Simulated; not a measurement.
# H2Rh4O8, a composed functional: a self-consistent calculation at fixed positions

Program: an electronic-structure code (development build), plane waves with its own PAW datasets. The cell is a known structure type with other elements put in, at an estimated volume. It was generated, and needn't be a real material.

## Input

Lengths are in Å, energies in eV and positions fractional. Keys for the starting density, mixing and convergence are left out.

```yaml
crystal:
  lattice:
    - [0.0, 4.082496, 4.082496]
    - [4.082496, 0.0, 4.082496]
    - [4.082496, 4.082496, 0.0]
  atoms:
    - { symbol: H, position: [0.0, 0.0, 0.0] }
    - { symbol: H, position: [0.25, 0.25, 0.25] }
    - { symbol: Rh, position: [0.625, 0.625, 0.625] }
    - { symbol: Rh, position: [0.125, 0.625, 0.625] }
    - { symbol: Rh, position: [0.625, 0.625, 0.125] }
    - { symbol: Rh, position: [0.625, 0.125, 0.625] }
    - { symbol: O, position: [0.3912, 0.3912, 0.3912] }
    - { symbol: O, position: [0.4236, 0.8588, 0.8588] }
    - { symbol: O, position: [0.3912, 0.3912, 0.8264] }
    - { symbol: O, position: [0.8588, 0.4236, 0.8588] }
    - { symbol: O, position: [0.8264, 0.3912, 0.3912] }
    - { symbol: O, position: [0.8588, 0.8588, 0.8588] }
    - { symbol: O, position: [0.3912, 0.8264, 0.3912] }
    - { symbol: O, position: [0.8588, 0.8588, 0.4236] }
kpoints:
  mp_grid: { grid: [4, 4, 4], shift: [0.0, 0.0, 0.0] }
magnetization:
  spin_polarized: false
scf:
  occupations: { method: gaussian, width: 0.2362 }
  lower_state_search: "off"
hamiltonian:
  pseudopotentials: { kind: paw }
  xc: { exchange: { pbe: 0.5, slater: 0.5 }, correlation: pbe }
basis:
  ecutwfc: 420
```

## Result

- Free energy: -29737.5462 eV per cell, -2124.1104 eV per atom (its zero depends on the PAW datasets)
- Energy extrapolated to zero smearing: -29737.3940 eV per cell
- Valence electrons: 118
- k-points at the start of the run: 8
- Spin: not polarised

Electrons near each atom are the smooth valence density's integral over a sphere (radii in Å: H 0.66, Rh 1.40, O 0.95). The spheres may overlap, only waves up to 11 Å⁻¹ are summed, and the values aren't ionic charges.

| Atom | Electrons |
|---|---|
| H 1 | 0.33 |
| H 2 | 0.33 |
| Rh 3 | 17.65 |
| Rh 4 | 17.65 |
| Rh 5 | 17.65 |
| Rh 6 | 17.65 |
| O 7 | 5.76 |
| O 8 | 5.76 |
| O 9 | 5.76 |
| O 10 | 5.76 |
| O 11 | 5.76 |
| O 12 | 5.76 |
| O 13 | 5.76 |
| O 14 | 5.76 |

Long-wave Fourier components of the smooth valence density, as its integral over the cell times exp(-iG·r), in electrons:

| h k l | d, Å | Re | Im |
|---|---|---|---|
| 0 0 1 | 4.714 | -23.1 | 23.1 |
| 0 1 0 | 4.714 | -23.1 | 23.1 |
| 1 0 0 | 4.714 | -23.1 | 23.1 |
| 1 1 1 | 4.714 | -23.1 | -23.1 |
| 0 1 -1 | 2.887 | 2.29 | 0.00 |
| 1 0 -1 | 2.887 | 2.29 | 0.00 |
| 1 1 2 | 2.887 | 2.29 | 0.00 |
| 1 2 1 | 2.887 | 2.29 | 0.00 |
| 1 -1 0 | 2.887 | 2.29 | 0.00 |
| 2 1 1 | 2.887 | 2.29 | 0.00 |
| 0 1 2 | 2.462 | 11.6 | 11.6 |
| 0 2 1 | 2.462 | 11.6 | 11.6 |
| 1 0 2 | 2.462 | 11.6 | 11.6 |
| 1 2 2 | 2.462 | 11.6 | -11.6 |

This state isn't known to be the ground state.
